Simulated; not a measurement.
# W2Br6, a composed functional: a self-consistent calculation at fixed positions

Program: an electronic-structure code (development build), plane waves with its own PAW datasets. The cell is a known structure type with other elements put in, at an estimated volume. It was generated, and needn't be a real material.

## Input

Lengths are in Å, energies in eV and positions fractional. Keys for the starting density, mixing and convergence are left out.

```yaml
crystal:
  lattice:
    - [5.248449, 0.0, 0.0]
    - [0.847359, 5.406194, 0.0]
    - [1.634743, 2.301321, 7.561118]
  atoms:
    - { symbol: W, position: [0.18252, 0.5015, 0.18682] }
    - { symbol: W, position: [0.81748, 0.4985, 0.81318] }
    - { symbol: Br, position: [0.86782, 0.2046, 0.14231] }
    - { symbol: Br, position: [0.13218, 0.7954, 0.85769] }
    - { symbol: Br, position: [0.21597, 0.22789, 0.46191] }
    - { symbol: Br, position: [0.78403, 0.77211, 0.53809] }
    - { symbol: Br, position: [0.45999, 0.77374, 0.20641] }
    - { symbol: Br, position: [0.54001, 0.22626, 0.79359] }
kpoints:
  mp_grid: { grid: [4, 4, 3], shift: [0.5, 0.0, 0.5] }
magnetization:
  spin_polarized: false
scf:
  occupations: { method: fermi_dirac }
  lower_state_search: "off"
hamiltonian:
  pseudopotentials: { kind: paw }
  xc: { exchange: r2scan, correlation: pbesol }
total_charge: 2
basis:
  ecutwfc: 500
```

## Result

- Free energy: -37625.0830 eV per cell, -4703.1354 eV per atom (its zero depends on the PAW datasets)
- Energy extrapolated to zero smearing: -37625.0143 eV per cell
- Valence electrons: 68
- k-points at the start of the run: 24
- Spin: not polarised

Electrons near each atom are the smooth valence density's integral over a sphere (radii in Å: W 1.40, Br 1.40). The spheres may overlap, only waves up to 11 Å⁻¹ are summed, and the values aren't ionic charges.

| Atom | Electrons |
|---|---|
| W 1 | 12.11 |
| W 2 | 12.11 |
| Br 3 | 6.07 |
| Br 4 | 6.07 |
| Br 5 | 6.12 |
| Br 6 | 6.12 |
| Br 7 | 6.12 |
| Br 8 | 6.12 |

Long-wave Fourier components of the smooth valence density, as its integral over the cell times exp(-iG·r), in electrons:

| h k l | d, Å | Re | Im |
|---|---|---|---|
| 0 0 1 | 7.561 | 8.55 | 0.00 |
| 0 1 0 | 5.172 | -15.8 | 0.00 |
| 1 0 0 | 5.115 | 7.90 | 0.00 |
| 0 1 1 | 5.001 | -7.41 | 0.00 |
| 1 0 1 | 4.602 | -13.4 | 0.00 |
| 1 1 1 | 4.007 | 13.8 | 0.00 |
| 1 0 -1 | 3.946 | 17.1 | 0.00 |
| 1 1 0 | 3.830 | -6.48 | 0.00 |
| 0 1 -1 | 3.786 | -5.89 | 0.00 |
| 0 0 2 | 3.781 | -14.0 | 0.00 |
| 0 1 2 | 3.591 | 12.0 | 0.00 |
| 1 -1 0 | 3.470 | -6.24 | 0.00 |
| 1 0 2 | 3.311 | -2.17 | 0.00 |
| 1 1 2 | 3.308 | 2.16 | 0.00 |

This state isn't known to be the ground state.
